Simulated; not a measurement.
# Li2Mn4O12Cl2, PBE +U: a self-consistent calculation at fixed positions

Program: an electronic-structure code (development build), plane waves with its own PAW datasets. The cell is a known structure type with other elements put in, at an estimated volume. It was generated, and needn't be a real material.

## Input

Lengths are in Å, energies in eV and positions fractional. Keys for the starting density, mixing and convergence are left out.

```yaml
crystal:
  lattice:
    - [2.54559626, 4.40910518, 0.0]
    - [-2.54559626, 4.40910518, 7.1442889]
    - [5.09119253, 0.0, 7.1442889]
  atoms:
    - { symbol: Li, position: [0.0, 0.0, 0.0] }
    - { symbol: Li, position: [0.5, 0.5, 0.5] }
    - { symbol: Mn, position: [0.0, 0.6667, 0.3333], spin: 4.5 }
    - { symbol: Mn, position: [0.5, 0.1667, 0.8333], spin: 4.5 }
    - { symbol: Mn, position: [0.0, 0.3333, 0.6667], spin: -4.5 }
    - { symbol: Mn, position: [0.5, 0.8333, 0.1667], spin: -4.5 }
    - { symbol: O, position: [0.251375, 0.384775, 0.748625] }
    - { symbol: O, position: [0.751375, 0.884775, 0.248625] }
    - { symbol: O, position: [0.29715, 0.0667, 0.0667] }
    - { symbol: O, position: [0.79715, 0.5667, 0.5667] }
    - { symbol: O, position: [0.251375, 0.748625, 0.384775] }
    - { symbol: O, position: [0.751375, 0.248625, 0.884775] }
    - { symbol: O, position: [0.248625, 0.751375, 0.115225] }
    - { symbol: O, position: [0.748625, 0.251375, 0.615225] }
    - { symbol: O, position: [0.20285, 0.4333, 0.4333] }
    - { symbol: O, position: [0.70285, 0.9333, 0.9333] }
    - { symbol: O, position: [0.248625, 0.115225, 0.751375] }
    - { symbol: O, position: [0.748625, 0.615225, 0.251375] }
    - { symbol: Cl, position: [0.25, 0.75, 0.75] }
    - { symbol: Cl, position: [0.75, 0.25, 0.25] }
kpoints:
  mp_grid: { grid: [4, 3, 3], shift: [0.5, 0.5, 0.5] }
magnetization:
  spin_polarized: true
scf:
  occupations: { method: methfessel_paxton, width: 0.025 }
hamiltonian:
  pseudopotentials: { kind: paw }
  xc: pbe
  hubbard:
    projectors: all-electron-ortho-atomic
    sites: [{ species: Mn, l: d, u_eff: 6.13 }]
basis:
  ecutwfc: 420
```

## Result

- Free energy: -24944.4992 eV per cell, -1247.2250 eV per atom (its zero depends on the PAW datasets)
- Energy extrapolated to zero smearing: -24944.4991 eV per cell
- Valence electrons: 152
- k-points at the start of the run: 12
- Spin: collinear
- Total spin moment of the cell: about -4.0 μB

Electrons near each atom are the smooth valence density's integral over a sphere (radii in Å: Li 1.40, Mn 1.40, O 0.95, Cl 1.28). The spheres may overlap, only waves up to 11 Å⁻¹ are summed, and the values aren't ionic charges. The spin moments are the program's own, from other spheres that don't overlap.

| Atom | Electrons | Spin moment, μB |
|---|---|---|
| Li 1 | 3.46 | -0.01 |
| Li 2 | 3.46 | -0.01 |
| Mn 3 | 15.95 | -2.94 |
| Mn 4 | 15.95 | -2.94 |
| Mn 5 | 15.95 | -2.94 |
| Mn 6 | 15.95 | -2.94 |
| O 7 | 5.57 | 0.57 |
| O 8 | 5.57 | 0.57 |
| O 9 | 5.57 | 0.56 |
| O 10 | 5.57 | 0.56 |
| O 11 | 5.57 | 0.57 |
| O 12 | 5.57 | 0.57 |
| O 13 | 5.57 | 0.57 |
| O 14 | 5.57 | 0.57 |
| O 15 | 5.57 | 0.56 |
| O 16 | 5.57 | 0.56 |
| O 17 | 5.57 | 0.57 |
| O 18 | 5.57 | 0.57 |
| Cl 19 | 5.79 | 0.97 |
| Cl 20 | 5.79 | 0.97 |

Long-wave Fourier components of the smooth valence density, as its integral over the cell times exp(-iG·r), in electrons:

| h k l | d, Å | Re | Im |
|---|---|---|---|
| 0 1 1 | 7.144 | 93.2 | 0.00 |
| 1 0 1 | 4.409 | -16.3 | 0.00 |
| 1 1 0 | 4.409 | -16.3 | 0.00 |
| 0 1 -1 | 4.409 | -16.3 | 0.00 |
| 1 1 2 | 3.752 | -31.3 | 0.00 |
| 1 2 1 | 3.752 | -31.3 | 0.00 |
| 1 -1 0 | 3.752 | -31.3 | 0.00 |
| 1 0 -1 | 3.752 | -31.3 | 0.00 |
| 0 2 0 | 3.752 | -31.4 | 0.00 |
| 0 0 2 | 3.752 | -31.4 | 0.00 |
| 0 2 2 | 3.572 | 50.9 | 0.00 |
| 1 2 3 | 2.776 | -9.23 | 0.00 |
| 1 3 2 | 2.776 | -9.23 | 0.00 |
| 1 -2 -1 | 2.776 | -9.23 | 0.00 |

This state isn't known to be the ground state.
